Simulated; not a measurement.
# PrTe2K, PBE: a self-consistent calculation at fixed positions

Program: an electronic-structure code (development build), plane waves with its own PAW datasets. The cell is a known structure type with other elements put in, then strained and with its atoms displaced. It was generated, and needn't be a real material.

## Input

Lengths are in Å, energies in eV and positions fractional. Keys for the starting density, mixing and convergence are left out.

```yaml
crystal:
  lattice:
    - [2.287358, 4.060664, -0.00381]
    - [-2.423276, 4.139136, 0.043793]
    - [-0.039397, -2.692192, 8.504011]
  atoms:
    - { symbol: Pr, position: [0.036731, 0.954143, 0.995995] }
    - { symbol: Te, position: [0.258648, 0.275541, 0.777675] }
    - { symbol: Te, position: [0.695832, 0.77155, 0.219844] }
    - { symbol: K, position: [0.476479, 0.440529, 0.471279] }
kpoints:
  mp_grid: { grid: [5, 5, 2], shift: [0.0, 0.0, 0.0] }
magnetization:
  spin_polarized: false
scf:
  occupations: { method: fermi_dirac }
  lower_state_search: "off"
hamiltonian:
  pseudopotentials: { kind: paw }
  xc: pbe
basis:
  ecutwfc: 420
```

## Result

- Free energy: -22436.8996 eV per cell, -5609.2249 eV per atom (its zero depends on the PAW datasets)
- Energy extrapolated to zero smearing: -22436.6259 eV per cell
- Valence electrons: 54
- k-points at the start of the run: 26
- Spin: not polarised

Electrons near each atom are the smooth valence density's integral over a sphere (radii in Å: Pr 1.40, Te 1.40, K 1.40). The spheres may overlap, only waves up to 11 Å⁻¹ are summed, and the values aren't ionic charges.

| Atom | Electrons |
|---|---|
| Pr 1 | 10.31 |
| Te 2 | 14.15 |
| Te 3 | 14.19 |
| K 4 | 7.83 |

Long-wave Fourier components of the smooth valence density, as its integral over the cell times exp(-iG·r), in electrons:

| h k l | d, Å | Re | Im |
|---|---|---|---|
| 0 0 1 | 8.516 | 8.79 | -1.12 |
| 0 0 2 | 4.258 | -8.53 | 2.33 |
| 0 1 0 | 4.103 | 1.35 | 0.00 |
| 1 1 -1 | 4.040 | 2.51 | -1.86 |
| 1 0 0 | 3.969 | -3.26 | -3.32 |
| 0 1 -1 | 3.915 | -9.13 | 6.71 |
| 1 1 0 | 3.913 | -9.68 | 3.62 |
| 1 0 -1 | 3.853 | -9.33 | -5.20 |
| 0 1 1 | 3.511 | 32.1 | 2.14 |
| 1 1 -2 | 3.435 | 33.0 | 0.53 |
| 1 0 1 | 3.386 | 30.7 | 3.37 |
| 1 1 1 | 3.211 | -5.63 | -2.97 |
| 0 1 -2 | 3.183 | -6.17 | 2.51 |
| 1 0 -2 | 3.181 | -2.63 | -1.03 |

This state isn't known to be the ground state.
